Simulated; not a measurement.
# Cu2Be4S8, a composed functional: a self-consistent calculation at fixed positions

Program: an electronic-structure code (development build), plane waves with its own PAW datasets. The cell is a slab in vacuum. It was generated, and needn't be a real material.

## Input

Lengths are in Å, energies in eV and positions fractional. Keys for the starting density, mixing and convergence are left out.

```yaml
crystal:
  lattice:
    - [7.121104, 0.0, 0.0]
    - [3.633179, 5.92666, 0.0]
    - [0.0, 0.0, 12.903202]
  atoms:
    - { symbol: Cu, position: [0.102644, 0.041905, 0.123949] }
    - { symbol: Cu, position: [0.433169, 0.400122, 0.220887] }
    - { symbol: Be, position: [0.951436, 0.900504, 0.383979] }
    - { symbol: Be, position: [0.450259, 0.887931, 0.378023] }
    - { symbol: Be, position: [0.753015, 0.76935, 0.167395] }
    - { symbol: Be, position: [0.945175, 0.403086, 0.365242] }
    - { symbol: S, position: [0.596681, 0.548185, 0.272999] }
    - { symbol: S, position: [0.447814, 0.863108, 0.058722] }
    - { symbol: S, position: [0.431809, 0.425112, 0.057964] }
    - { symbol: S, position: [0.91045, 0.425305, 0.057244] }
    - { symbol: S, position: [0.046101, 0.623142, 0.275129] }
    - { symbol: S, position: [0.892725, 0.90066, 0.049856] }
    - { symbol: S, position: [0.588645, 0.062116, 0.274213] }
    - { symbol: S, position: [0.100915, 0.072339, 0.298509] }
kpoints:
  mp_grid: { grid: [3, 3, 1], shift: [0.0, 0.5, 0.0] }
magnetization:
  spin_polarized: false
scf:
  occupations: { method: fermi_dirac }
  lower_state_search: "off"
hamiltonian:
  pseudopotentials: { kind: paw }
  xc: { exchange: r2scan, correlation: pbesol }
basis:
  ecutwfc: 500
```

## Result

- Free energy: -20910.7934 eV per cell, -1493.6281 eV per atom (its zero depends on the PAW datasets)
- Energy extrapolated to zero smearing: -20910.6557 eV per cell
- Valence electrons: 94
- k-points at the start of the run: 5
- Spin: not polarised

Electrons near each atom are the smooth valence density's integral over a sphere (radii in Å: Cu 1.40, Be 1.31, S 1.32). The spheres may overlap, only waves up to 11 Å⁻¹ are summed, and the values aren't ionic charges.

| Atom | Electrons |
|---|---|
| Cu 1 | 18.55 |
| Cu 2 | 19.26 |
| Be 3 | 1.41 |
| Be 4 | 1.31 |
| Be 5 | 1.79 |
| Be 6 | 1.49 |
| S 7 | 5.43 |
| S 8 | 5.06 |
| S 9 | 5.03 |
| S 10 | 4.97 |
| S 11 | 5.37 |
| S 12 | 5.05 |
| S 13 | 5.42 |
| S 14 | 5.41 |

Long-wave Fourier components of the smooth valence density, as its integral over the cell times exp(-iG·r), in electrons:

| h k l | d, Å | Re | Im |
|---|---|---|---|
| 0 0 1 | 12.903 | 31.3 | -67.3 |
| 0 0 2 | 6.452 | -20.7 | -26.3 |
| 1 1 0 | 6.137 | 17.6 | 0.29 |
| 1 0 0 | 6.071 | -1.53 | -12.7 |
| 0 1 0 | 5.927 | 2.97 | -9.68 |
| 1 1 1 | 5.542 | 13.0 | -20.1 |
| 1 1 -1 | 5.542 | 4.17 | 8.52 |
| 1 0 1 | 5.493 | -6.38 | -0.80 |
| 1 0 -1 | 5.493 | 15.9 | -11.4 |
| 0 1 1 | 5.386 | -3.30 | -1.37 |
| 0 1 -1 | 5.386 | 16.7 | -4.31 |
| 1 1 2 | 4.447 | -13.0 | -26.0 |
| 1 1 -2 | 4.447 | -0.12 | -1.65 |
| 1 0 2 | 4.421 | 3.32 | 0.90 |

This state isn't known to be the ground state.
